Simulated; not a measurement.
# Ba4Hg2, r2SCAN: a self-consistent calculation at fixed positions

Program: an electronic-structure code (development build), plane waves with its own PAW datasets. The cell is strained, with displaced atoms. It was generated, and needn't be a real material.

## Input

Lengths are in Å, energies in eV and positions fractional. Keys for the starting density, mixing and convergence are left out.

```yaml
crystal:
  lattice:
    - [-2.19417, 2.138585, 7.80352]
    - [4.331733, -0.000704, -0.015457]
    - [-0.001409, 8.6083, -0.015309]
  atoms:
    - { symbol: Ba, position: [0.752019, 0.450765, 0.351257] }
    - { symbol: Ba, position: [0.697779, 0.356344, 0.757269] }
    - { symbol: Ba, position: [0.255199, 0.759962, 0.194063] }
    - { symbol: Ba, position: [0.229686, 0.567592, 0.712426] }
    - { symbol: Hg, position: [0.018382, 0.032685, 0.026344] }
    - { symbol: Hg, position: [0.013732, 0.968143, 0.507735] }
kpoints:
  mp_grid: { grid: [3, 4, 2], shift: [0.0, 0.0, 0.0] }
magnetization:
  spin_polarized: false
scf:
  occupations: { method: fermi_dirac }
  lower_state_search: "off"
hamiltonian:
  pseudopotentials: { kind: paw }
  xc: r2scan
basis:
  ecutwfc: 500
```

## Result

- Free energy: -51515.1263 eV per cell, -8585.8544 eV per atom (its zero depends on the PAW datasets)
- Energy extrapolated to zero smearing: -51515.0138 eV per cell
- Valence electrons: 80
- k-points at the start of the run: 14
- Spin: not polarised

Electrons near each atom are the smooth valence density's integral over a sphere (radii in Å: Ba 1.40, Hg 1.40). The spheres may overlap, only waves up to 11 Å⁻¹ are summed, and the values aren't ionic charges.

| Atom | Electrons |
|---|---|
| Ba 1 | 7.36 |
| Ba 2 | 7.35 |
| Ba 3 | 7.35 |
| Ba 4 | 7.34 |
| Hg 5 | 18.58 |
| Hg 6 | 18.63 |

Long-wave Fourier components of the smooth valence density, as its integral over the cell times exp(-iG·r), in electrons:

| h k l | d, Å | Re | Im |
|---|---|---|---|
| 0 0 1 | 8.306 | -3.97 | -0.25 |
| 1 0 0 | 7.799 | 35.3 | -4.12 |
| 1 0 1 | 6.620 | -1.90 | -9.06 |
| 1 0 -1 | 5.061 | 0.33 | -1.63 |
| 1 -1 0 | 4.181 | 17.7 | -8.19 |
| 0 1 0 | 4.166 | 17.6 | 1.69 |
| 0 0 2 | 4.153 | 14.7 | -6.87 |
| 1 0 2 | 4.145 | 19.1 | -7.58 |
| 2 0 1 | 3.952 | 6.10 | -2.30 |
| 2 0 0 | 3.900 | 10.7 | -9.83 |
| 1 -1 1 | 3.843 | -3.24 | 5.98 |
| 0 1 1 | 3.836 | 8.05 | -9.60 |
| 1 -1 -1 | 3.635 | 3.30 | 7.79 |
| 0 1 -1 | 3.621 | -0.90 | 1.19 |

This state isn't known to be the ground state.
